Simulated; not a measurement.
# In4Ni2S8, r2SCAN: a self-consistent calculation at fixed positions

Program: an electronic-structure code (development build), plane waves with its own PAW datasets. The cell is strained, with displaced atoms. It was generated, and needn't be a real material.

## Input

Lengths are in Å, energies in eV and positions fractional. Keys for the starting density, mixing and convergence are left out.

```yaml
crystal:
  lattice:
    - [0.024195, 5.187828, 5.168987]
    - [5.176042, 0.022997, 5.170185]
    - [5.20492, 5.217904, -0.005881]
  atoms:
    - { symbol: In, position: [0.624182, 0.637544, 0.624242] }
    - { symbol: In, position: [0.102383, 0.617782, 0.627984] }
    - { symbol: In, position: [0.624976, 0.65231, 0.098265] }
    - { symbol: In, position: [0.624512, 0.126689, 0.608991] }
    - { symbol: Ni, position: [0.020779, 0.963795, 0.999831] }
    - { symbol: Ni, position: [0.246974, 0.231078, 0.24801] }
    - { symbol: S, position: [0.356959, 0.38793, 0.406957] }
    - { symbol: S, position: [0.426937, 0.875459, 0.841196] }
    - { symbol: S, position: [0.367537, 0.375558, 0.88442] }
    - { symbol: S, position: [0.878881, 0.371654, 0.883724] }
    - { symbol: S, position: [0.847223, 0.358731, 0.400392] }
    - { symbol: S, position: [0.84366, 0.847435, 0.906559] }
    - { symbol: S, position: [0.349664, 0.854762, 0.395669] }
    - { symbol: S, position: [0.85541, 0.881542, 0.407648] }
kpoints:
  mp_grid: { grid: [3, 3, 3], shift: [0.0, 0.0, 0.5] }
magnetization:
  spin_polarized: false
scf:
  occupations: { method: fermi_dirac }
  lower_state_search: "off"
hamiltonian:
  pseudopotentials: { kind: paw }
  xc: r2scan
basis:
  ecutwfc: 500
```

## Result

- Free energy: -41388.1852 eV per cell, -2956.2989 eV per atom (its zero depends on the PAW datasets)
- Energy extrapolated to zero smearing: -41387.9649 eV per cell
- Valence electrons: 136
- k-points at the start of the run: 14
- Spin: not polarised

Electrons near each atom are the smooth valence density's integral over a sphere (radii in Å: In 1.40, Ni 1.38, S 1.32). The spheres may overlap, only waves up to 11 Å⁻¹ are summed, and the values aren't ionic charges.

| Atom | Electrons |
|---|---|
| In 1 | 11.56 |
| In 2 | 11.72 |
| In 3 | 11.79 |
| In 4 | 11.85 |
| Ni 5 | 17.25 |
| Ni 6 | 17.49 |
| S 7 | 5.47 |
| S 8 | 5.66 |
| S 9 | 5.37 |
| S 10 | 5.42 |
| S 11 | 5.43 |
| S 12 | 5.62 |
| S 13 | 5.44 |
| S 14 | 5.59 |

Long-wave Fourier components of the smooth valence density, as its integral over the cell times exp(-iG·r), in electrons:

| h k l | d, Å | Re | Im |
|---|---|---|---|
| 0 0 1 | 6.007 | -0.13 | 1.79 |
| 1 1 1 | 5.998 | -1.96 | -3.02 |
| 0 1 0 | 5.963 | 3.41 | 4.75 |
| 1 0 0 | 5.961 | 0.71 | -0.36 |
| 1 0 1 | 5.191 | -2.23 | -2.69 |
| 0 1 1 | 5.178 | -2.54 | 1.36 |
| 1 1 0 | 5.173 | -5.67 | -0.35 |
| 1 1 2 | 3.685 | 29.3 | 8.68 |
| 0 1 -1 | 3.667 | 29.1 | 8.48 |
| 2 1 1 | 3.662 | 30.0 | 1.03 |
| 1 0 -1 | 3.661 | 29.7 | 0.05 |
| 1 2 1 | 3.658 | 28.1 | 8.07 |
| 1 -1 0 | 3.647 | 28.2 | -2.94 |
| 1 0 2 | 3.139 | 22.2 | 25.9 |

This state isn't known to be the ground state.
